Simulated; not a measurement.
# Cr4O3, r2SCAN: a self-consistent calculation at fixed positions

Program: an electronic-structure code (development build), plane waves with its own PAW datasets. The cell is a known structure type with other elements put in, at an estimated volume. It was generated, and needn't be a real material.

## Input

Lengths are in Å, energies in eV and positions fractional. Keys for the starting density, mixing and convergence are left out.

```yaml
crystal:
  lattice:
    - [3.285193, 0.0, 0.0]
    - [-1.642596, 0.948354, 8.217097]
    - [1.642596, -2.845062, 0.0]
  atoms:
    - { symbol: Cr, position: [0.128, 0.384, 0.128] }
    - { symbol: Cr, position: [0.872, 0.616, 0.872] }
    - { symbol: O, position: [0.217, 0.651, 0.217] }
    - { symbol: O, position: [0.783, 0.349, 0.783] }
    - { symbol: Cr, position: [0.293, 0.879, 0.293] }
    - { symbol: Cr, position: [0.707, 0.121, 0.707] }
    - { symbol: O, position: [0.0, 0.0, 0.0] }
kpoints:
  mp_grid: { grid: [6, 3, 6], shift: [0.5, 0.0, 0.5] }
magnetization:
  spin_polarized: false
scf:
  occupations: { method: fermi_dirac }
  lower_state_search: "off"
hamiltonian:
  pseudopotentials: { kind: paw }
  xc: r2scan
basis:
  ecutwfc: 500
```

## Result

- Free energy: -15231.0882 eV per cell, -2175.8697 eV per atom (its zero depends on the PAW datasets)
- Energy extrapolated to zero smearing: -15230.9412 eV per cell
- Valence electrons: 74
- k-points at the start of the run: 33
- Spin: not polarised

Electrons near each atom are the smooth valence density's integral over a sphere (radii in Å: Cr 1.40, O 0.95). The spheres may overlap, only waves up to 11 Å⁻¹ are summed, and the values aren't ionic charges.

| Atom | Electrons |
|---|---|
| Cr 1 | 14.09 |
| Cr 2 | 14.09 |
| O 3 | 5.88 |
| O 4 | 5.88 |
| Cr 5 | 13.67 |
| Cr 6 | 13.67 |
| O 7 | 5.69 |

Long-wave Fourier components of the smooth valence density, as its integral over the cell times exp(-iG·r), in electrons:

| h k l | d, Å | Re | Im |
|---|---|---|---|
| 0 1 0 | 8.217 | -1.47 | 0.00 |
| 0 2 0 | 4.109 | 5.33 | 0.00 |
| 0 0 1 | 2.826 | 13.8 | 0.00 |
| 1 -1 1 | 2.826 | 13.8 | 0.00 |
| 1 0 0 | 2.826 | 13.8 | 0.00 |
| 0 1 -1 | 2.772 | -19.3 | 0.00 |
| 1 0 1 | 2.772 | -19.3 | 0.00 |
| 1 -1 0 | 2.772 | -19.3 | 0.00 |
| 0 3 0 | 2.739 | 10.5 | 0.00 |
| 0 1 1 | 2.583 | 0.29 | 0.00 |
| 1 1 0 | 2.583 | 0.29 | 0.00 |
| 1 -2 1 | 2.583 | 0.29 | 0.00 |
| 0 2 -1 | 2.464 | -15.8 | 0.00 |
| 1 1 1 | 2.464 | -15.8 | 0.00 |

This state isn't known to be the ground state.
